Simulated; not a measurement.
# Tm2Y2O8F, PBE: a self-consistent calculation at fixed positions

Program: an electronic-structure code (development build), plane waves with its own PAW datasets. The cell is a crystal's, with a point defect. It was generated, and needn't be a real material.

## Input

Lengths are in Å, energies in eV and positions fractional. Keys for the starting density, mixing and convergence are left out.

```yaml
crystal:
  lattice:
    - [5.322461, 5.738574, 0.088079]
    - [2.675762, -2.882839, 0.009399]
    - [-0.056155, -0.033945, -5.703054]
  atoms:
    - { symbol: Tm, position: [0.994632, 0.023964, 0.9885] }
    - { symbol: Tm, position: [0.503158, 0.011851, 0.005313] }
    - { symbol: "Y", position: [0.252034, 0.477998, 0.511571] }
    - { symbol: "Y", position: [0.74732, 0.505718, 0.500691] }
    - { symbol: O, position: [0.250699, 0.980952, 0.747393] }
    - { symbol: O, position: [0.753032, 0.000192, 0.752806] }
    - { symbol: O, position: [0.996611, 0.499668, 0.263677] }
    - { symbol: O, position: [0.494264, 0.518581, 0.237161] }
    - { symbol: O, position: [0.249406, 0.005246, 0.244114] }
    - { symbol: O, position: [0.747883, 0.987589, 0.247297] }
    - { symbol: O, position: [0.015032, 0.483217, 0.745943] }
    - { symbol: O, position: [0.499785, 0.510282, 0.73554] }
    - { symbol: F, position: [0.740036, 0.624183, 0.918001] }
kpoints:
  mp_grid: { grid: [3, 5, 3], shift: [0.0, 0.5, 0.0] }
magnetization:
  spin_polarized: false
scf:
  occupations: { method: fermi_dirac }
  lower_state_search: "off"
hamiltonian:
  pseudopotentials: { kind: paw }
  xc: pbe
basis:
  ecutwfc: 420
```

## Result

- Free energy: -38874.0524 eV per cell, -2990.3117 eV per atom (its zero depends on the PAW datasets)
- Energy extrapolated to zero smearing: -38873.5486 eV per cell
- Valence electrons: 123
- k-points at the start of the run: 23
- Spin: not polarised

Electrons near each atom are the smooth valence density's integral over a sphere (radii in Å: Tm 1.40, Y 1.40, O 0.95, F 0.96). The spheres may overlap, only waves up to 11 Å⁻¹ are summed, and the values aren't ionic charges.

| Atom | Electrons |
|---|---|
| Tm 1 | 20.72 |
| Tm 2 | 20.71 |
| Y 3 | 8.86 |
| Y 4 | 8.79 |
| O 5 | 5.53 |
| O 6 | 5.53 |
| O 7 | 5.50 |
| O 8 | 5.52 |
| O 9 | 5.49 |
| O 10 | 5.54 |
| O 11 | 5.56 |
| O 12 | 5.56 |
| F 13 | 6.63 |

Long-wave Fourier components of the smooth valence density, as its integral over the cell times exp(-iG·r), in electrons:

| h k l | d, Å | Re | Im |
|---|---|---|---|
| 1 0 0 | 7.803 | -0.70 | 7.14 |
| 0 0 1 | 5.702 | 28.4 | 4.59 |
| 1 0 -1 | 4.654 | 1.34 | 4.62 |
| 1 0 1 | 4.555 | -2.74 | 8.42 |
| 0 1 0 | 3.922 | 17.5 | 0.74 |
| 2 0 0 | 3.902 | 16.1 | -0.58 |
| 1 -1 0 | 3.615 | 5.39 | 0.22 |
| 1 1 0 | 3.404 | -4.61 | -5.64 |
| 2 0 -1 | 3.255 | 37.1 | 2.42 |
| 0 1 -1 | 3.241 | 42.4 | 2.24 |
| 0 1 1 | 3.222 | 39.6 | -1.56 |
| 2 0 1 | 3.186 | 39.1 | -2.50 |
| 1 -1 -1 | 3.059 | 1.97 | -3.87 |
| 1 -1 1 | 3.047 | 3.22 | 1.81 |

This state isn't known to be the ground state.
